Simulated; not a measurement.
# Ag2ScIn, a composed functional: a self-consistent calculation at fixed positions

Program: an electronic-structure code (development build), plane waves with its own PAW datasets. The cell is a known structure type with other elements put in, then strained and with its atoms displaced. It was generated, and needn't be a real material.

## Input

Lengths are in Å, energies in eV and positions fractional. Keys for the starting density, mixing and convergence are left out.

```yaml
crystal:
  lattice:
    - [0.069682, 3.509573, 3.430016]
    - [3.489855, 0.052674, 3.447024]
    - [3.439739, 3.476465, 0.10279]
  atoms:
    - { symbol: Ag, position: [0.273969, 0.220771, 0.211759] }
    - { symbol: Ag, position: [0.776128, 0.727024, 0.771442] }
    - { symbol: Sc, position: [0.015306, 0.905518, 0.045471] }
    - { symbol: In, position: [0.509098, 0.50396, 0.543332] }
kpoints:
  mp_grid: { grid: [5, 5, 5], shift: [0.0, 0.5, 0.5] }
magnetization:
  spin_polarized: false
scf:
  occupations: { method: fermi_dirac }
  lower_state_search: "off"
hamiltonian:
  pseudopotentials: { kind: paw }
  xc: { exchange: rpw86, correlation: lyp }
basis:
  ecutwfc: 420
```

## Result

- Free energy: -23066.7226 eV per cell, -5766.6806 eV per atom (its zero depends on the PAW datasets)
- Energy extrapolated to zero smearing: -23066.6897 eV per cell
- Valence electrons: 62
- k-points at the start of the run: 63
- Spin: not polarised

Electrons near each atom are the smooth valence density's integral over a sphere (radii in Å: Ag 1.40, Sc 1.40, In 1.40). The spheres may overlap, only waves up to 11 Å⁻¹ are summed, and the values aren't ionic charges.

| Atom | Electrons |
|---|---|
| Ag 1 | 18.21 |
| Ag 2 | 18.17 |
| Sc 3 | 9.54 |
| In 4 | 11.60 |

Long-wave Fourier components of the smooth valence density, as the integral over the cell of the density times exp(-iG·r), in electrons:

| h k l | d, Å | Re | Im |
|---|---|---|---|
| 1 1 1 | 4.045 | -7.56 | 4.54 |
| 0 1 0 | 3.963 | -2.36 | 4.68 |
| 1 0 0 | 3.936 | -1.41 | -0.23 |
| 0 0 1 | 3.885 | 3.93 | 0.60 |
| 1 0 1 | 3.466 | -12.5 | -2.56 |
| 0 1 1 | 3.428 | -11.6 | -6.14 |
| 1 1 0 | 3.385 | -13.0 | 2.50 |
| 2 1 1 | 2.452 | 31.4 | -3.88 |
| 1 2 1 | 2.452 | 29.4 | 6.04 |
| 1 1 2 | 2.443 | 29.5 | -1.78 |
| 1 -1 0 | 2.431 | 30.0 | -10.1 |
| 0 1 -1 | 2.392 | 29.3 | 7.64 |
| 1 0 -1 | 2.368 | 30.3 | -2.01 |
| 2 1 2 | 2.108 | 7.50 | 2.15 |

This state isn't known to be the ground state.
